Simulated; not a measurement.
# H6Cs2Be2, a composed functional: a self-consistent calculation at fixed positions

Program: an electronic-structure code (development build), plane waves with its own PAW datasets. The cell is strained, with displaced atoms. It was generated, and needn't be a real material.

## Input

Lengths are in Å, energies in eV and positions fractional. Keys for the starting density, mixing and convergence are left out.

```yaml
crystal:
  lattice:
    - [5.344978, 0.025803, 0.122745]
    - [0.030051, 5.99854, 0.00775]
    - [-2.358452, -0.00251, 7.709806]
  atoms:
    - { symbol: H, position: [0.881043, 0.250731, 0.630382] }
    - { symbol: H, position: [0.092963, 0.7325, 0.360824] }
    - { symbol: Cs, position: [0.172918, 0.747721, 0.770208] }
    - { symbol: Cs, position: [0.80649, 0.242217, 0.229375] }
    - { symbol: H, position: [0.697707, 0.467358, 0.83014] }
    - { symbol: H, position: [0.306174, 0.950933, 0.16512] }
    - { symbol: H, position: [0.314937, 0.533333, 0.176185] }
    - { symbol: H, position: [0.680918, 0.056953, 0.840411] }
    - { symbol: Be, position: [0.773428, 0.228685, 0.756324] }
    - { symbol: Be, position: [0.238965, 0.745371, 0.226581] }
kpoints:
  mp_grid: { grid: [2, 2, 2], shift: [0, 0, 0] }
magnetization:
  spin_polarized: false
scf:
  occupations: { method: fermi_dirac }
hamiltonian:
  pseudopotentials: { kind: paw }
  xc: { exchange: pbesol, correlation: pbesol, exx: { coeff: 0.304 } }
basis:
  ecutwfc: 420
```

## Result

The hybrid ran on the mesh above. Its free energy and density were then corrected to a 4×3×3 mesh, by adding the change that a PBEsol run showed between the two meshes.

- Free energy: -11517.5970 eV per cell, -1151.7597 eV per atom (its zero depends on the PAW datasets)
- Valence electrons: 28
- k-points at the start of the run: 8
- Spin: not polarised

Electrons near each atom are the smooth valence density's integral over a sphere (radii in Å: H 0.66, Cs 1.40, Be 1.31). The spheres may overlap, only waves up to 11 Å⁻¹ are summed, and the values aren't ionic charges.

| Atom | Electrons |
|---|---|
| H 1 | 0.73 |
| H 2 | 0.66 |
| Cs 3 | 6.68 |
| Cs 4 | 6.68 |
| H 5 | 0.62 |
| H 6 | 0.69 |
| H 7 | 0.68 |
| H 8 | 0.69 |
| Be 9 | 2.15 |
| Be 10 | 2.11 |

Long-wave Fourier components of the smooth valence density, as its integral over the cell times exp(-iG·r), in electrons:

| h k l | d, Å | Re | Im |
|---|---|---|---|
| 0 0 1 | 7.762 | 2.90 | -0.07 |
| 0 1 0 | 5.998 | 0.13 | 0.00 |
| 1 0 0 | 5.147 | 5.17 | 0.46 |
| 1 0 -1 | 4.950 | -5.03 | -0.76 |
| 0 1 1 | 4.751 | -6.22 | 0.00 |
| 0 1 -1 | 4.741 | 6.51 | 0.22 |
| 1 1 0 | 3.926 | 12.2 | 0.98 |
| 1 -1 0 | 3.887 | -12.1 | -0.18 |
| 0 0 2 | 3.881 | -12.7 | -0.16 |
| 1 0 1 | 3.838 | 1.04 | 0.40 |
| 1 1 -1 | 3.834 | 3.32 | 0.29 |
| 1 -1 -1 | 3.803 | -3.73 | -0.10 |
| 1 0 -2 | 3.602 | -2.77 | -0.26 |
| 0 1 2 | 3.262 | -2.41 | -0.27 |

This state isn't known to be the ground state.
